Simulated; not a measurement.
# Ge2NdNi, PBE: a self-consistent calculation at fixed positions

Program: an electronic-structure code (development build), plane waves with its own PAW datasets. The cell is a crystal's, with a point defect. It was generated, and needn't be a real material.

## Input

Lengths are in Å, energies in eV and positions fractional. Keys for the starting density, mixing and convergence are left out.

```yaml
crystal:
  lattice:
    - [0.066843, 4.017472, 0.125915]
    - [4.032227, 0.066843, -0.0564]
    - [2.115287, 1.895365, -4.599825]
  atoms:
    - { symbol: Ge, position: [0.370979, 0.369869, 0.251123] }
    - { symbol: Ge, position: [0.619399, 0.62054, 0.73779] }
    - { symbol: Nd, position: [0.002442, 0.016807, 0.998123] }
    - { symbol: Ni, position: [0.764083, 0.250525, 0.493061] }
kpoints:
  mp_grid: { grid: [5, 5, 4], shift: [0.5, 0.0, 0.5] }
magnetization:
  spin_polarized: false
scf:
  occupations: { method: gaussian, width: 0.1135 }
  lower_state_search: "off"
hamiltonian:
  pseudopotentials: { kind: paw }
  xc: pbe
basis:
  ecutwfc: 420
```

## Result

- Free energy: -21760.8985 eV per cell, -5440.2246 eV per atom (its zero depends on the PAW datasets)
- Energy extrapolated to zero smearing: -21760.8370 eV per cell
- Valence electrons: 60
- k-points at the start of the run: 50
- Spin: not polarised

Electrons near each atom are the smooth valence density's integral over a sphere (radii in Å: Ge 1.40, Nd 1.40, Ni 1.38). The spheres may overlap, only waves up to 11 Å⁻¹ are summed, and the values aren't ionic charges.

| Atom | Electrons |
|---|---|
| Ge 1 | 13.23 |
| Ge 2 | 13.19 |
| Nd 3 | 11.60 |
| Ni 4 | 18.00 |

Long-wave Fourier components of the smooth valence density, as the integral over the cell of the density times exp(-iG·r), in electrons:

| h k l | d, Å | Re | Im |
|---|---|---|---|
| 0 0 1 | 4.626 | -7.03 | -0.61 |
| 1 0 0 | 3.768 | -5.76 | 14.3 |
| 0 1 1 | 3.735 | -7.02 | 13.2 |
| 0 1 0 | 3.655 | -7.11 | -16.1 |
| 1 0 1 | 3.596 | -6.99 | -15.7 |
| 1 1 1 | 2.893 | 11.6 | 1.77 |
| 1 -1 0 | 2.794 | 11.2 | 1.65 |
| 1 0 -1 | 2.523 | 16.1 | -12.4 |
| 0 1 2 | 2.485 | 18.9 | -11.3 |
| 1 1 0 | 2.480 | 17.1 | -1.69 |
| 1 -1 -1 | 2.464 | 16.3 | -1.16 |
| 1 1 2 | 2.426 | 15.3 | -0.68 |
| 0 1 -1 | 2.415 | 17.6 | 11.3 |
| 1 0 2 | 2.373 | 17.2 | 13.1 |

This state isn't known to be the ground state. Spin polarisation was switched off, and a magnetic state may lie much lower.
